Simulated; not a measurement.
# W2Te2, PBE: a self-consistent calculation at fixed positions

Program: an electronic-structure code (development build), plane waves with its own PAW datasets. The cell is a known structure type with other elements put in, then strained and with its atoms displaced. It was generated, and needn't be a real material.

## Input

Lengths are in Å, energies in eV and positions fractional. Keys for the starting density, mixing and convergence are left out.

```yaml
crystal:
  lattice:
    - [1.933753, 3.373112, -0.061685]
    - [-1.945358, 3.379812, -0.049569]
    - [-0.023698, -0.125637, 7.378435]
  atoms:
    - { symbol: W, position: [0.111344, 0.942787, 0.992063] }
    - { symbol: W, position: [0.988042, 0.018716, 0.517465] }
    - { symbol: Te, position: [0.360861, 0.245709, 0.230379] }
    - { symbol: Te, position: [0.700369, 0.616978, 0.730457] }
kpoints:
  mp_grid: { grid: [5, 5, 3], shift: [0.0, 0.0, 0.0] }
magnetization:
  spin_polarized: false
scf:
  occupations: { method: fermi_dirac }
  lower_state_search: "off"
hamiltonian:
  pseudopotentials: { kind: paw }
  xc: pbe
basis:
  ecutwfc: 420
```

## Result

- Free energy: -34724.3018 eV per cell, -8681.0755 eV per atom (its zero depends on the PAW datasets)
- Energy extrapolated to zero smearing: -34724.2112 eV per cell
- Valence electrons: 60
- k-points at the start of the run: 38
- Spin: not polarised

Electrons near each atom are the smooth valence density's integral over a sphere (radii in Å: W 1.40, Te 1.40). The spheres may overlap, only waves up to 11 Å⁻¹ are summed, and the values aren't ionic charges.

| Atom | Electrons |
|---|---|
| W 1 | 12.22 |
| W 2 | 12.24 |
| Te 3 | 14.20 |
| Te 4 | 14.29 |

Long-wave Fourier components of the smooth valence density, as its integral over the cell times exp(-iG·r), in electrons:

| h k l | d, Å | Re | Im |
|---|---|---|---|
| 0 0 1 | 7.375 | 0.06 | 1.98 |
| 0 0 2 | 3.688 | -3.58 | -6.50 |
| 1 1 0 | 3.375 | 3.71 | -6.19 |
| 0 1 0 | 3.369 | 8.51 | -1.52 |
| 1 0 0 | 3.358 | 4.69 | -2.80 |
| 1 1 -1 | 3.109 | -15.6 | -5.23 |
| 1 0 -1 | 3.082 | 14.0 | -11.8 |
| 0 1 -1 | 3.077 | 16.3 | 7.69 |
| 0 1 1 | 3.051 | -15.2 | -4.47 |
| 1 0 1 | 3.031 | -18.0 | -3.15 |
| 1 1 1 | 3.031 | 13.6 | 4.28 |
| 1 1 -2 | 2.532 | 20.8 | -1.56 |
| 1 0 -2 | 2.511 | 16.4 | -5.60 |
| 0 1 -2 | 2.501 | 17.3 | 3.21 |

This state isn't known to be the ground state.
